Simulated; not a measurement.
# CaPd, r2SCAN: a self-consistent calculation at fixed positions

Program: an electronic-structure code (development build), plane waves with its own PAW datasets. The cell is a known structure type with other elements put in, at an estimated volume. It was generated, and needn't be a real material.

## Input

Lengths are in Å, energies in eV and positions fractional. Keys for the starting density, mixing and convergence are left out.

```yaml
crystal:
  lattice:
    - [0.0, 2.762737, 2.762737]
    - [2.762737, 0.0, 2.762737]
    - [2.762737, 2.762737, 0.0]
  atoms:
    - { symbol: Ca, position: [0.0, 0.0, 0.0] }
    - { symbol: Pd, position: [0.5, 0.5, 0.5] }
kpoints:
  mp_grid: { grid: [6, 6, 6], shift: [0.0, 0.0, 0.0] }
magnetization:
  spin_polarized: false
scf:
  occupations: { method: cold, width: 0.0168 }
  lower_state_search: "off"
hamiltonian:
  pseudopotentials: { kind: paw }
  xc: r2scan
basis:
  ecutwfc: 500
```

## Result

- Free energy: -8808.1242 eV per cell, -4404.0621 eV per atom (its zero depends on the PAW datasets)
- Energy extrapolated to zero smearing: -8808.1242 eV per cell
- Valence electrons: 28
- k-points at the start of the run: 16
- Spin: not polarised

Electrons near each atom are the smooth valence density's integral over a sphere (radii in Å: Ca 1.40, Pd 1.40). The spheres may overlap, only waves up to 11 Å⁻¹ are summed, and the values aren't ionic charges.

| Atom | Electrons |
|---|---|
| Ca 1 | 8.67 |
| Pd 2 | 17.42 |

Long-wave Fourier components of the smooth valence density, as the integral over the cell of the density times exp(-iG·r), in electrons:

| h k l | d, Å | Re | Im |
|---|---|---|---|
| 0 0 1 | 3.190 | -6.39 | 0.00 |
| 0 1 0 | 3.190 | -6.39 | 0.00 |
| 1 0 0 | 3.190 | -6.39 | 0.00 |
| 1 1 1 | 3.190 | -6.39 | 0.00 |
| 0 1 1 | 2.763 | 16.1 | 0.00 |
| 1 0 1 | 2.763 | 16.1 | 0.00 |
| 1 1 0 | 2.763 | 16.1 | 0.00 |
| 0 1 -1 | 1.954 | 10.6 | 0.00 |
| 1 0 -1 | 1.954 | 10.6 | 0.00 |
| 1 1 2 | 1.954 | 10.6 | 0.00 |
| 1 -1 0 | 1.954 | 10.6 | 0.00 |
| 1 2 1 | 1.954 | 10.6 | 0.00 |
| 2 1 1 | 1.954 | 10.6 | 0.00 |
| 0 1 2 | 1.666 | -2.77 | 0.00 |

This state isn't known to be the ground state.
